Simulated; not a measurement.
# BrBi2O4, r2SCAN: a self-consistent calculation at fixed positions

Program: an electronic-structure code (development build), plane waves with its own PAW datasets. The cell is a crystal's, with a point defect. It was generated, and needn't be a real material.

## Input

Lengths are in Å, energies in eV and positions fractional. Keys for the starting density, mixing and convergence are left out.

```yaml
crystal:
  lattice:
    - [4.001412, -0.013232, 0.015326]
    - [-0.013232, 3.915781, -0.028109]
    - [0.03606, -0.066136, 9.106987]
  atoms:
    - { symbol: Br, position: [0.996477, 0.002645, 0.519564] }
    - { symbol: Bi, position: [0.454655, 0.486866, 0.729384] }
    - { symbol: Bi, position: [0.456758, 0.547277, 0.275159] }
    - { symbol: O, position: [0.52551, 0.024566, 0.85705] }
    - { symbol: O, position: [0.967449, 0.511071, 0.831124] }
    - { symbol: O, position: [0.479631, 0.031446, 0.17177] }
    - { symbol: O, position: [0.007078, 0.505015, 0.140774] }
kpoints:
  mp_grid: { grid: [5, 5, 2], shift: [0.5, 0.5, 0.5] }
magnetization:
  spin_polarized: false
scf:
  occupations: { method: gaussian, width: 0.0163 }
  lower_state_search: "off"
hamiltonian:
  pseudopotentials: { kind: paw }
  xc: r2scan
total_charge: 2
basis:
  ecutwfc: 500
```

## Result

- Free energy: -29887.6612 eV per cell, -4269.6659 eV per atom (its zero depends on the PAW datasets)
- Energy extrapolated to zero smearing: -29887.6602 eV per cell
- Valence electrons: 59
- k-points at the start of the run: 25
- Spin: not polarised

Electrons near each atom are the smooth valence density's integral over a sphere (radii in Å: Br 1.40, Bi 1.40, O 0.95). The spheres may overlap, only waves up to 11 Å⁻¹ are summed, and the values aren't ionic charges.

| Atom | Electrons |
|---|---|
| Br 1 | 5.82 |
| Bi 2 | 12.44 |
| Bi 3 | 12.46 |
| O 4 | 5.26 |
| O 5 | 5.33 |
| O 6 | 5.36 |
| O 7 | 5.23 |

Long-wave Fourier components of the smooth valence density, as its integral over the cell times exp(-iG·r), in electrons:

| h k l | d, Å | Re | Im |
|---|---|---|---|
| 0 0 1 | 9.106 | 2.85 | 0.83 |
| 0 0 2 | 4.553 | -23.6 | -0.50 |
| 1 0 0 | 4.001 | -14.6 | -4.34 |
| 0 1 0 | 3.915 | -14.8 | 0.71 |
| 1 0 1 | 3.674 | -3.05 | 2.63 |
| 1 0 -1 | 3.653 | 1.10 | -0.21 |
| 0 1 -1 | 3.616 | -4.16 | -0.03 |
| 0 1 1 | 3.578 | 1.74 | -1.83 |
| 0 0 3 | 3.035 | -12.3 | 0.82 |
| 1 0 2 | 3.017 | 15.5 | 1.58 |
| 1 0 -2 | 2.994 | 19.3 | 6.13 |
| 0 1 -2 | 2.990 | 18.1 | -1.28 |
| 0 1 2 | 2.948 | 15.7 | -0.97 |
| 1 -1 0 | 2.808 | -0.47 | 3.08 |

This state isn't known to be the ground state.
